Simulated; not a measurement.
# ClF5, r2SCAN: a self-consistent calculation at fixed positions

Program: an electronic-structure code (development build), plane waves with its own PAW datasets. The system is an isolated atom, molecule or cluster in a periodic box.

## Input

Lengths are in Å, energies in eV and positions fractional. Keys for the starting density, mixing and convergence are left out.

```yaml
crystal:
  lattice:
    - [11.54135, 0.0, 0.0]
    - [0.0, 11.54135, 0.0]
    - [0.0, 0.0, 11.54135]
  atoms:
    - { symbol: Cl, position: [0.5, 0.5, 0.5] }
    - { symbol: F, position: [0.625194825, 0.5, 0.5] }
    - { symbol: F, position: [0.437402587, 0.608421899, 0.5] }
    - { symbol: F, position: [0.437402587, 0.391578101, 0.5] }
    - { symbol: F, position: [0.5, 0.5, 0.625194825] }
    - { symbol: F, position: [0.5, 0.5, 0.374805175] }
kpoints:
  mp_grid: { grid: [1, 1, 1], shift: [0.0, 0.0, 0.0] }
magnetization:
  spin_polarized: false
scf:
  occupations: { method: gaussian, width: 0.0202 }
  lower_state_search: "off"
hamiltonian:
  pseudopotentials: { kind: paw }
  xc: r2scan
basis:
  ecutwfc: 500
```

## Result

- Free energy: -5110.2414 eV per cell, -851.7069 eV per atom (its zero depends on the PAW datasets)
- Energy extrapolated to zero smearing: -5110.2414 eV per cell
- Valence electrons: 42
- k-points at the start of the run: 1
- Spin: not polarised

Electrons near each atom are the smooth valence density's integral over a sphere (radii in Å: Cl 1.28, F 0.96). The spheres may overlap, only waves up to 11 Å⁻¹ are summed, and the values aren't ionic charges.

| Atom | Electrons |
|---|---|
| Cl 1 | 13.08 |
| F 2 | 7.05 |
| F 3 | 7.05 |
| F 4 | 7.05 |
| F 5 | 7.08 |
| F 6 | 7.08 |

Long-wave Fourier components of the smooth valence density, as its integral over the cell times exp(-iG·r), in electrons:

| h k l | d, Å | Re | Im |
|---|---|---|---|
| 0 0 1 | 11.541 | -36.8 | 0.00 |
| 0 1 0 | 11.541 | -37.8 | 0.00 |
| 1 0 0 | 11.541 | -37.8 | -0.42 |
| 0 1 1 | 8.161 | 32.8 | 0.00 |
| 0 1 -1 | 8.161 | 32.8 | 0.00 |
| 1 0 1 | 8.161 | 32.8 | 0.41 |
| 1 0 -1 | 8.161 | 32.8 | 0.41 |
| 1 1 0 | 8.161 | 34.0 | -0.79 |
| 1 -1 0 | 8.161 | 34.0 | -0.79 |
| 1 1 1 | 6.663 | -29.2 | 0.77 |
| 1 1 -1 | 6.663 | -29.2 | 0.77 |
| 1 -1 1 | 6.663 | -29.2 | 0.77 |
| 1 -1 -1 | 6.663 | -29.2 | 0.77 |
| 0 0 2 | 5.771 | 24.8 | 0.00 |

This state isn't known to be the ground state.
